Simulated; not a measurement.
# Pb2Sr6O2, PBE: a self-consistent calculation at fixed positions

Program: an electronic-structure code (development build), plane waves with its own PAW datasets. The cell is disordered. It was generated, and needn't be a real material.

## Input

Lengths are in Å, energies in eV and positions fractional. Keys for the starting density, mixing and convergence are left out.

```yaml
crystal:
  lattice:
    - [6.797315, -0.445219, 0.446318]
    - [0.245464, 7.205795, 0.572159]
    - [-1.105988, -0.304453, 5.845467]
  atoms:
    - { symbol: Pb, position: [0.460383, 0.155913, 0.48102] }
    - { symbol: Pb, position: [0.594039, 0.625653, 0.689465] }
    - { symbol: Sr, position: [0.913331, 0.328148, 0.814869] }
    - { symbol: Sr, position: [0.470233, 0.968089, 0.95962] }
    - { symbol: Sr, position: [0.380261, 0.426834, 0.066801] }
    - { symbol: Sr, position: [0.980706, 0.848781, 0.852023] }
    - { symbol: Sr, position: [0.875462, 0.1001, 0.316455] }
    - { symbol: Sr, position: [0.228473, 0.774047, 0.385793] }
    - { symbol: O, position: [0.773614, 0.542393, 0.119569] }
    - { symbol: O, position: [0.616268, 0.718811, 0.273909] }
kpoints:
  mp_grid: { grid: [3, 3, 3], shift: [0.5, 0.5, 0.0] }
magnetization:
  spin_polarized: false
scf:
  occupations: { method: fermi_dirac }
  lower_state_search: "off"
hamiltonian:
  pseudopotentials: { kind: paw }
  xc: pbe
basis:
  ecutwfc: 420
```

## Result

- Free energy: -46208.6090 eV per cell, -4620.8609 eV per atom (its zero depends on the PAW datasets)
- Energy extrapolated to zero smearing: -46208.4744 eV per cell
- Valence electrons: 100
- k-points at the start of the run: 14
- Spin: not polarised

Electrons near each atom are the smooth valence density's integral over a sphere (radii in Å: Pb 1.40, Sr 1.40, O 0.95). The spheres may overlap, only waves up to 11 Å⁻¹ are summed, and the values aren't ionic charges.

| Atom | Electrons |
|---|---|
| Pb 1 | 12.16 |
| Pb 2 | 12.11 |
| Sr 3 | 8.11 |
| Sr 4 | 8.17 |
| Sr 5 | 8.08 |
| Sr 6 | 8.14 |
| Sr 7 | 8.12 |
| Sr 8 | 8.14 |
| O 9 | 5.38 |
| O 10 | 5.40 |

Long-wave Fourier components of the smooth valence density, as the integral over the cell of the density times exp(-iG·r), in electrons:

| h k l | d, Å | Re | Im |
|---|---|---|---|
| 0 1 0 | 7.229 | 1.27 | 6.41 |
| 1 0 0 | 6.777 | -17.4 | 9.08 |
| 0 0 1 | 5.915 | 0.74 | -0.02 |
| 1 -1 0 | 5.004 | 4.68 | -4.88 |
| 1 1 0 | 4.887 | 2.67 | -9.20 |
| 1 0 -1 | 4.739 | 11.6 | 0.71 |
| 0 1 1 | 4.617 | -9.27 | -1.98 |
| 0 1 -1 | 4.539 | -6.15 | 6.39 |
| 1 0 1 | 4.219 | 3.56 | 5.81 |
| 1 -1 -1 | 4.020 | 0.86 | 1.08 |
| 1 1 -1 | 3.909 | -9.75 | 0.13 |
| 1 -1 1 | 3.647 | 5.16 | 4.74 |
| 1 1 1 | 3.640 | 3.08 | -4.34 |
| 0 2 0 | 3.615 | -3.59 | -8.93 |

This state isn't known to be the ground state.
